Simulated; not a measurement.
# O6La2Mo, PBE: a self-consistent calculation at fixed positions

Program: an electronic-structure code (development build), plane waves with its own PAW datasets. The cell is strained, with displaced atoms. It was generated, and needn't be a real material.

## Input

Lengths are in Å, energies in eV and positions fractional. Keys for the starting density, mixing and convergence are left out.

```yaml
crystal:
  lattice:
    - [0.062033, 4.016604, -0.108432]
    - [3.929898, 0.062033, -0.094765]
    - [2.181255, 2.251329, -8.122038]
  atoms:
    - { symbol: O, position: [0.308524, 0.306974, 0.876119] }
    - { symbol: O, position: [0.692109, 0.194578, 0.121497] }
    - { symbol: O, position: [0.798768, 0.816286, 0.878839] }
    - { symbol: O, position: [0.187176, 0.692093, 0.126545] }
    - { symbol: O, position: [0.751401, 0.239421, 0.499212] }
    - { symbol: O, position: [0.240606, 0.747466, 0.497685] }
    - { symbol: La, position: [0.168627, 0.17602, 0.653935] }
    - { symbol: La, position: [0.839683, 0.823707, 0.34417] }
    - { symbol: Mo, position: [0.50039, 0.478873, 0.996469] }
kpoints:
  mp_grid: { grid: [5, 5, 3], shift: [0.0, 0.5, 0.5] }
magnetization:
  spin_polarized: false
scf:
  occupations: { method: fermi_dirac }
  lower_state_search: "off"
hamiltonian:
  pseudopotentials: { kind: paw }
  xc: pbe
basis:
  ecutwfc: 420
```

## Result

- Free energy: -20869.6581 eV per cell, -2318.8509 eV per atom (its zero depends on the PAW datasets)
- Energy extrapolated to zero smearing: -20869.6581 eV per cell
- Valence electrons: 72
- k-points at the start of the run: 38
- Spin: not polarised

Electrons near each atom are the smooth valence density's integral over a sphere (radii in Å: O 0.95, La 1.40, Mo 1.40). The spheres may overlap, only waves up to 11 Å⁻¹ are summed, and the values aren't ionic charges.

| Atom | Electrons |
|---|---|
| O 1 | 5.81 |
| O 2 | 5.91 |
| O 3 | 5.88 |
| O 4 | 5.80 |
| O 5 | 5.75 |
| O 6 | 5.75 |
| La 7 | 8.48 |
| La 8 | 8.52 |
| Mo 9 | 15.05 |

Long-wave Fourier components of the smooth valence density, as its integral over the cell times exp(-iG·r), in electrons:

| h k l | d, Å | Re | Im |
|---|---|---|---|
| 0 0 1 | 8.005 | 6.91 | 0.01 |
| 0 0 2 | 4.003 | 16.2 | 0.57 |
| 1 0 1 | 3.940 | -4.97 | -0.44 |
| 0 1 1 | 3.854 | -3.24 | -1.24 |
| 1 0 0 | 3.844 | -3.11 | 0.01 |
| 0 1 0 | 3.773 | -3.52 | -1.28 |
| 1 0 2 | 3.290 | -17.2 | -0.16 |
| 0 1 2 | 3.234 | -16.7 | -1.31 |
| 1 0 -1 | 3.129 | -17.0 | 1.06 |
| 0 1 -1 | 3.095 | -16.6 | -1.17 |
| 1 1 1 | 2.848 | 5.71 | -0.51 |
| 1 -1 0 | 2.765 | 5.29 | -0.75 |
| 1 1 2 | 2.745 | 11.2 | -10.5 |
| 0 0 3 | 2.668 | -6.64 | 0.47 |

This state isn't known to be the ground state.
